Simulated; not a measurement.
# Tl8Tb4, PBE +U: a self-consistent calculation at fixed positions

Program: an electronic-structure code (development build), plane waves with its own PAW datasets. The cell is a known structure type with other elements put in, at an estimated volume. It was generated, and needn't be a real material.

## Input

Lengths are in Å, energies in eV and positions fractional. Keys for the starting density, mixing and convergence are left out.

```yaml
crystal:
  lattice:
    - [0.0, 8.79477912, 8.79477912]
    - [4.39738956, 0.0, 4.39738956]
    - [4.39738956, 4.39738956, 0.0]
  atoms:
    - { symbol: Tl, position: [0.3125, 0.625, 0.625] }
    - { symbol: Tl, position: [0.8125, 0.625, 0.625] }
    - { symbol: Tl, position: [0.0625, 0.625, 0.625] }
    - { symbol: Tl, position: [0.5625, 0.625, 0.625] }
    - { symbol: Tl, position: [0.3125, 0.625, 0.125] }
    - { symbol: Tl, position: [0.8125, 0.625, 0.125] }
    - { symbol: Tl, position: [0.3125, 0.125, 0.625] }
    - { symbol: Tl, position: [0.8125, 0.125, 0.625] }
    - { symbol: Tb, position: [0.0, 0.0, 0.0] }
    - { symbol: Tb, position: [0.5, 0.0, 0.0] }
    - { symbol: Tb, position: [0.125, 0.25, 0.25] }
    - { symbol: Tb, position: [0.625, 0.25, 0.25] }
kpoints:
  mp_grid: { grid: [2, 4, 4], shift: [0.5, 0.0, 0.0] }
magnetization:
  spin_polarized: true
scf:
  occupations: { method: fermi_dirac }
hamiltonian:
  pseudopotentials: { kind: paw }
  xc: pbe
  hubbard:
    projectors: all-electron-ortho-atomic
    sites: [{ species: Tb, l: f, u_eff: 5.07 }]
basis:
  ecutwfc: 420
```

## Result

- Free energy: -131327.6155 eV per cell, -10943.9680 eV per atom (its zero depends on the PAW datasets)
- Energy extrapolated to zero smearing: -131327.4901 eV per cell
- Valence electrons: 180
- k-points at the start of the run: 16 (the crystal's symmetry wasn't imposed)
- Spin: collinear
- Total spin moment of the cell: about 0.0 μB

Electrons near each atom are the smooth valence density's integral over a sphere (radii in Å: Tl 1.40, Tb 1.40). The spheres may overlap, only waves up to 11 Å⁻¹ are summed, and the values aren't ionic charges. The spin moments are the program's own, from other spheres that don't overlap.

| Atom | Electrons | Spin moment, μB |
|---|---|---|
| Tl 1 | 11.36 | 0.00 |
| Tl 2 | 11.36 | 0.00 |
| Tl 3 | 11.35 | -0.01 |
| Tl 4 | 11.35 | 0.01 |
| Tl 5 | 11.36 | 0.00 |
| Tl 6 | 11.36 | 0.00 |
| Tl 7 | 11.36 | 0.00 |
| Tl 8 | 11.36 | 0.00 |
| Tb 9 | 16.57 | 6.43 |
| Tb 10 | 16.57 | -6.43 |
| Tb 11 | 16.57 | 6.43 |
| Tb 12 | 16.57 | -6.43 |

Long-wave Fourier components of the smooth valence density, as its integral over the cell times exp(-iG·r), in electrons:

| h k l | d, Å | Re | Im |
|---|---|---|---|
| 0 0 1 | 5.078 | 1.85 | -1.85 |
| 0 1 0 | 5.078 | 1.85 | -1.85 |
| 2 0 0 | 5.078 | 1.83 | -1.83 |
| 2 1 1 | 5.078 | 1.85 | 1.85 |
| 0 1 1 | 4.397 | 0.00 | 0.03 |
| 2 0 1 | 4.397 | 0.00 | -0.03 |
| 2 1 0 | 4.397 | 0.00 | -0.03 |
| 2 2 1 | 3.109 | 46.6 | 0.00 |
| 4 1 1 | 3.109 | 46.7 | 0.00 |
| 0 1 -1 | 3.109 | 46.6 | 0.00 |
| 2 0 -1 | 3.109 | 46.7 | 0.00 |
| 2 1 2 | 3.109 | 46.6 | 0.00 |
| 2 -1 0 | 3.109 | 46.7 | 0.00 |
| 0 1 2 | 2.652 | 37.5 | 37.5 |

This state isn't known to be the ground state. An open f shell has many self-consistent states, and a run often ends in a higher one.
